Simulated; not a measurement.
# P3Ag3Ca3, r2SCAN with spin-orbit coupling: a self-consistent calculation at fixed positions

Program: an electronic-structure code (development build), plane waves with its own PAW datasets. The cell matches entry 7209300 of the Crystallography Open Database, at 1.005 times its volume per atom.

## Input

Lengths are in Å, energies in eV and positions fractional. Keys for the starting density, mixing and convergence are left out.

```yaml
crystal:
  lattice:
    - [7.056524, 0.0, 0.0]
    - [-3.528262, 6.11113, 0.0]
    - [0.0, 0.0, 4.180828]
  atoms:
    - { symbol: P, position: [0.3333, 0.6667, 0.0] }
    - { symbol: P, position: [0.6667, 0.3333, 0.0] }
    - { symbol: Ag, position: [0.2505, 0.0, 0.0] }
    - { symbol: Ag, position: [0.7495, 0.7495, 0.0] }
    - { symbol: Ag, position: [0.0, 0.2505, 0.0] }
    - { symbol: Ca, position: [0.5871, 0.0, 0.5] }
    - { symbol: Ca, position: [0.4129, 0.4129, 0.5] }
    - { symbol: Ca, position: [0.0, 0.5871, 0.5] }
    - { symbol: P, position: [0.0, 0.0, 0.5] }
kpoints:
  mp_grid: { grid: [3, 3, 4], shift: [0.0, 0.0, 0.5] }
magnetization:
  noncollinear: true
  spin_orbit: true
scf:
  occupations: { method: gaussian, width: 0.0376 }
hamiltonian:
  pseudopotentials: { kind: paw_fr }
  xc: r2scan
basis:
  ecutwfc: 500
```

## Result

- Free energy: -30536.7482 eV per cell, -3392.9720 eV per atom (its zero depends on the PAW datasets)
- Energy extrapolated to zero smearing: -30536.7482 eV per cell
- Valence electrons: 102
- k-points at the start of the run: 8
- Spin: spinor wavefunctions, with every site's spin moment under 0.01 μB

Electrons near each atom are the smooth valence density's integral over a sphere (radii in Å: P 1.39, Ag 1.40, Ca 1.40). The spheres may overlap, only waves up to 11 Å⁻¹ are summed, and the values aren't ionic charges.

| Atom | Electrons |
|---|---|
| P 1 | 4.55 |
| P 2 | 4.55 |
| Ag 3 | 18.11 |
| Ag 4 | 18.11 |
| Ag 5 | 18.11 |
| Ca 6 | 8.47 |
| Ca 7 | 8.48 |
| Ca 8 | 8.47 |
| P 9 | 4.51 |

Long-wave Fourier components of the smooth valence density, as its integral over the cell times exp(-iG·r), in electrons:

| h k l | d, Å | Re | Im |
|---|---|---|---|
| 1 0 0 | 6.111 | 11.0 | 0.00 |
| 0 1 0 | 6.111 | 11.0 | 0.00 |
| 1 -1 0 | 6.111 | 11.0 | 0.00 |
| 0 0 1 | 4.181 | 27.6 | 0.00 |
| 1 1 0 | 3.528 | -14.6 | -15.9 |
| 1 -2 0 | 3.528 | -14.6 | -15.9 |
| 2 -1 0 | 3.528 | -14.6 | 15.9 |
| 0 1 1 | 3.451 | 13.4 | 0.00 |
| 0 1 -1 | 3.451 | 13.4 | 0.00 |
| 1 0 1 | 3.451 | 13.4 | 0.00 |
| 1 0 -1 | 3.451 | 13.4 | 0.00 |
| 1 -1 1 | 3.451 | 13.4 | 0.00 |
| 1 -1 -1 | 3.451 | 13.4 | 0.00 |
| 2 0 0 | 3.056 | -2.03 | 0.00 |

This state isn't known to be the ground state.
